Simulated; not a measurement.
# SrNiN6, a composed functional: a self-consistent calculation at fixed positions

Program: an electronic-structure code (development build), plane waves with its own PAW datasets. The cell is a known structure type with other elements put in, at an estimated volume. It was generated, and needn't be a real material.

## Input

Lengths are in Å, energies in eV and positions fractional. Keys for the starting density, mixing and convergence are left out.

```yaml
crystal:
  lattice:
    - [3.42642048, 1.97824712, 2.149306]
    - [-3.42642048, 1.97824712, 2.149306]
    - [0.0, -3.95649324, 2.149306]
  atoms:
    - { symbol: Sr, position: [0.5, 0.5, 0.5] }
    - { symbol: Ni, position: [0.0, 0.0, 0.0] }
    - { symbol: "N", position: [0.276, 0.916, 0.276] }
    - { symbol: "N", position: [0.276, 0.276, 0.916] }
    - { symbol: "N", position: [0.916, 0.276, 0.276] }
    - { symbol: "N", position: [0.724, 0.084, 0.724] }
    - { symbol: "N", position: [0.084, 0.724, 0.724] }
    - { symbol: "N", position: [0.724, 0.724, 0.084] }
kpoints:
  mp_grid: { grid: [4, 4, 4], shift: [0.5, 0.5, 0.5] }
magnetization:
  spin_polarized: false
scf:
  occupations: { method: fermi_dirac }
  lower_state_search: "off"
hamiltonian:
  pseudopotentials: { kind: paw }
  xc: { exchange: { pbe: 0.11, rpbe: 0.89 }, correlation: pbesol }
basis:
  ecutwfc: 420
```

## Result

- Free energy: -11706.0295 eV per cell, -1463.2537 eV per atom (its zero depends on the PAW datasets)
- Energy extrapolated to zero smearing: -11705.8914 eV per cell
- Valence electrons: 58
- k-points at the start of the run: 10
- Spin: not polarised

Electrons near each atom are the smooth valence density's integral over a sphere (radii in Å: Sr 1.40, Ni 1.38, N 1.02). The spheres may overlap, only waves up to 11 Å⁻¹ are summed, and the values aren't ionic charges.

| Atom | Electrons |
|---|---|
| Sr 1 | 8.27 |
| Ni 2 | 20.82 |
| N 3 | 4.52 |
| N 4 | 4.52 |
| N 5 | 4.52 |
| N 6 | 4.52 |
| N 7 | 4.52 |
| N 8 | 4.52 |

Long-wave Fourier components of the smooth valence density, as its integral over the cell times exp(-iG·r), in electrons:

| h k l | d, Å | Re | Im |
|---|---|---|---|
| 0 1 0 | 4.367 | 13.1 | 0.00 |
| 0 0 1 | 4.367 | 13.1 | 0.00 |
| 1 0 0 | 4.367 | 13.1 | 0.00 |
| 0 1 -1 | 3.426 | 17.6 | 0.00 |
| 1 0 -1 | 3.426 | 17.6 | 0.00 |
| 1 -1 0 | 3.426 | 17.6 | 0.00 |
| 0 1 1 | 2.833 | 15.9 | 0.00 |
| 1 0 1 | 2.833 | 15.9 | 0.00 |
| 1 1 0 | 2.833 | 15.9 | 0.00 |
| 1 1 -1 | 2.696 | 15.1 | 0.00 |
| 1 -1 1 | 2.696 | 15.1 | 0.00 |
| 1 -1 -1 | 2.696 | 15.1 | 0.00 |
| 0 2 0 | 2.183 | 7.51 | 0.00 |
| 0 0 2 | 2.183 | 7.51 | 0.00 |

This state isn't known to be the ground state.
